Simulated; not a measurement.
# CdK2Se2O6, a composed functional: a self-consistent calculation at fixed positions

Program: an electronic-structure code (development build), plane waves with its own PAW datasets. The cell is a known structure type with other elements put in, at an estimated volume. It was generated, and needn't be a real material.

## Input

Lengths are in Å, energies in eV and positions fractional. Keys for the starting density, mixing and convergence are left out.

```yaml
crystal:
  lattice:
    - [5.59709, 0.0, 0.0]
    - [-2.798545, 4.847226, 0.0]
    - [-2.798545, 1.615742, 6.381488]
  atoms:
    - { symbol: Cd, position: [0.0, 0.0, 0.0] }
    - { symbol: K, position: [0.8038, 0.1962, 0.4113] }
    - { symbol: K, position: [0.1962, 0.8038, 0.5887] }
    - { symbol: Se, position: [0.62695, 0.37305, 0.88075] }
    - { symbol: Se, position: [0.37305, 0.62695, 0.11925] }
    - { symbol: O, position: [0.74441, 0.25559, 0.77203] }
    - { symbol: O, position: [0.74441, 0.71679, 0.77203] }
    - { symbol: O, position: [0.28321, 0.25559, 0.77203] }
    - { symbol: O, position: [0.25559, 0.74441, 0.22797] }
    - { symbol: O, position: [0.71679, 0.74441, 0.22797] }
    - { symbol: O, position: [0.25559, 0.28321, 0.22797] }
kpoints:
  mp_grid: { grid: [4, 4, 3], shift: [0.0, 0.0, 0.0] }
magnetization:
  spin_polarized: false
scf:
  occupations: { method: gaussian, width: 0.145 }
  lower_state_search: "off"
hamiltonian:
  pseudopotentials: { kind: paw }
  xc: { exchange: r2scan, correlation: pbesol }
basis:
  ecutwfc: 500
```

## Result

- Free energy: -25755.8257 eV per cell, -2341.4387 eV per atom (its zero depends on the PAW datasets)
- Energy extrapolated to zero smearing: -25755.8257 eV per cell
- Valence electrons: 106
- k-points at the start of the run: 17
- Spin: not polarised

Electrons near each atom are the smooth valence density's integral over a sphere (radii in Å: Cd 1.40, K 1.40, Se 1.40, O 0.95). The spheres may overlap, only waves up to 11 Å⁻¹ are summed, and the values aren't ionic charges.

| Atom | Electrons |
|---|---|
| Cd 1 | 18.73 |
| K 2 | 7.82 |
| K 3 | 7.82 |
| Se 4 | 17.51 |
| Se 5 | 17.51 |
| O 6 | 5.87 |
| O 7 | 5.87 |
| O 8 | 5.87 |
| O 9 | 5.87 |
| O 10 | 5.87 |
| O 11 | 5.87 |

Long-wave Fourier components of the smooth valence density, as its integral over the cell times exp(-iG·r), in electrons:

| h k l | d, Å | Re | Im |
|---|---|---|---|
| 0 0 1 | 6.381 | 30.6 | 0.00 |
| 1 0 0 | 4.699 | -0.19 | 0.00 |
| 0 1 0 | 4.699 | -0.19 | 0.00 |
| 1 -1 -1 | 4.699 | -0.21 | 0.00 |
| 1 0 -1 | 4.324 | 15.6 | 0.00 |
| 0 1 1 | 4.324 | 15.6 | 0.00 |
| 1 -1 0 | 4.324 | 15.6 | 0.00 |
| 1 0 1 | 3.406 | -15.9 | 0.00 |
| 0 1 -1 | 3.406 | -15.9 | 0.00 |
| 1 -1 -2 | 3.406 | -15.9 | 0.00 |
| 0 0 2 | 3.191 | -6.59 | 0.00 |
| 0 1 2 | 3.005 | 42.2 | 0.00 |
| 1 0 -2 | 3.005 | 42.2 | 0.00 |
| 1 -1 1 | 3.005 | 42.2 | 0.00 |

This state isn't known to be the ground state.
